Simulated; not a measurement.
# Hg2F3, a composed functional: a self-consistent calculation at fixed positions

Program: an electronic-structure code (development build), plane waves with its own PAW datasets. The cell is a crystal's, with a point defect. It was generated, and needn't be a real material.

## Input

Lengths are in Å, energies in eV and positions fractional. Keys for the starting density, mixing and convergence are left out.

```yaml
crystal:
  lattice:
    - [-2.764162, 5.273427, 2.685377]
    - [2.822947, -0.009226, 2.762613]
    - [2.838852, 2.686624, -0.025131]
  atoms:
    - { symbol: Hg, position: [0.996351, 0.995853, 0.9766] }
    - { symbol: Hg, position: [0.521714, 0.570374, 0.966158] }
    - { symbol: F, position: [0.141415, 0.356707, 0.25928] }
    - { symbol: F, position: [0.61278, 0.911298, 0.189164] }
    - { symbol: F, position: [0.886392, 0.627996, 0.761256] }
kpoints:
  mp_grid: { grid: [3, 5, 6], shift: [0.0, 0.0, 0.0] }
magnetization:
  spin_polarized: false
scf:
  occupations: { method: fermi_dirac }
  lower_state_search: "off"
hamiltonian:
  pseudopotentials: { kind: paw }
  xc: { exchange: r2scan, correlation: pbesol }
basis:
  ecutwfc: 500
```

## Result

- Free energy: -30115.5505 eV per cell, -6023.1101 eV per atom (its zero depends on the PAW datasets)
- Energy extrapolated to zero smearing: -30115.5344 eV per cell
- Valence electrons: 61
- k-points at the start of the run: 46
- Spin: not polarised

Electrons near each atom are the smooth valence density's integral over a sphere (radii in Å: Hg 1.40, F 0.96). The spheres may overlap, only waves up to 11 Å⁻¹ are summed, and the values aren't ionic charges.

| Atom | Electrons |
|---|---|
| Hg 1 | 18.33 |
| Hg 2 | 18.45 |
| F 3 | 6.68 |
| F 4 | 6.74 |
| F 5 | 6.73 |

Long-wave Fourier components of the smooth valence density, as its integral over the cell times exp(-iG·r), in electrons:

| h k l | d, Å | Re | Im |
|---|---|---|---|
| 1 0 0 | 6.239 | 4.33 | 6.29 |
| 0 1 1 | 3.384 | -3.98 | 2.14 |
| 0 1 0 | 3.341 | -1.43 | 8.83 |
| 1 0 1 | 3.271 | -6.42 | 7.86 |
| 0 0 1 | 3.205 | 28.1 | -0.57 |
| 1 -1 0 | 3.180 | 24.8 | 9.16 |
| 1 1 1 | 3.164 | 23.1 | 3.44 |
| 2 0 0 | 3.120 | 25.8 | -8.34 |
| 1 -1 -1 | 2.816 | 7.71 | 0.49 |
| 1 1 0 | 2.755 | 5.76 | -4.59 |
| 2 0 1 | 2.663 | 7.98 | 1.31 |
| 1 0 -1 | 2.560 | 3.37 | -0.09 |
| 2 -1 0 | 2.504 | 5.62 | -7.77 |
| 2 1 1 | 2.471 | 5.26 | 1.72 |

This state isn't known to be the ground state.
